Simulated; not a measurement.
# CrN2Ag, a composed functional: a self-consistent calculation at fixed positions

Program: an electronic-structure code (development build), plane waves with its own PAW datasets. The cell is a known structure type with other elements put in, then strained and with its atoms displaced. It was generated, and needn't be a real material.

## Input

Lengths are in Å, energies in eV and positions fractional. Keys for the starting density, mixing and convergence are left out.

```yaml
crystal:
  lattice:
    - [3.012375, 0.011257, 0.008473]
    - [-1.496439, 2.621483, -0.001763]
    - [-1.486352, 0.875667, 5.919688]
  atoms:
    - { symbol: Cr, position: [0.000316, 0.983939, 0.008288], spin: 3.0 }
    - { symbol: "N", position: [0.743404, 0.336237, 0.187747] }
    - { symbol: "N", position: [0.292243, 0.732985, 0.81441] }
    - { symbol: Ag, position: [0.172971, 0.857277, 0.459053] }
kpoints:
  mp_grid: { grid: [7, 7, 3], shift: [0, 0, 0] }
magnetization:
  spin_polarized: true
scf:
  occupations: { method: fermi_dirac }
hamiltonian:
  pseudopotentials: { kind: paw }
  xc: { exchange: pbesol, correlation: pbesol, exx: { coeff: 0.389 } }
basis:
  ecutwfc: 420
```

## Result

- Free energy: -11676.2712 eV per cell, -2919.0678 eV per atom (its zero depends on the PAW datasets)
- Energy extrapolated to zero smearing: -11676.2699 eV per cell
- Valence electrons: 43
- k-points at the start of the run: 74
- Spin: collinear
- Total spin moment of the cell: about 1.0 μB

Electrons near each atom are the smooth valence density's integral over a sphere (radii in Å: Cr 1.40, N 1.02, Ag 1.40). The spheres may overlap, only waves up to 11 Å⁻¹ are summed, and the values aren't ionic charges. The spin moments are the program's own, from other spheres that don't overlap.

| Atom | Electrons | Spin moment, μB |
|---|---|---|
| Cr 1 | 13.99 | 2.24 |
| N 2 | 4.82 | -0.67 |
| N 3 | 4.73 | -0.81 |
| Ag 4 | 18.21 | -0.16 |

Long-wave Fourier components of the smooth valence density, as its integral over the cell times exp(-iG·r), in electrons:

| h k l | d, Å | Re | Im |
|---|---|---|---|
| 0 0 1 | 5.923 | -0.52 | -4.92 |
| 0 0 2 | 2.962 | 15.3 | 5.23 |
| 0 1 0 | 2.598 | 13.5 | 10.1 |
| 1 0 0 | 2.596 | 12.7 | -9.84 |
| 1 -1 -1 | 2.576 | 15.7 | 8.36 |
| 0 1 1 | 2.521 | -1.79 | -8.33 |
| 1 0 -1 | 2.510 | 0.24 | 11.6 |
| 1 -1 0 | 2.502 | -1.23 | -11.4 |
| 1 0 1 | 2.264 | 4.91 | 6.36 |
| 0 1 -1 | 2.259 | 3.05 | -5.44 |
| 1 -1 -2 | 2.243 | 4.20 | -5.27 |
| 0 1 2 | 2.114 | 6.41 | 9.44 |
| 1 -1 1 | 2.105 | 4.88 | 7.48 |
| 1 0 -2 | 2.104 | 3.98 | -8.02 |

This state isn't known to be the ground state.
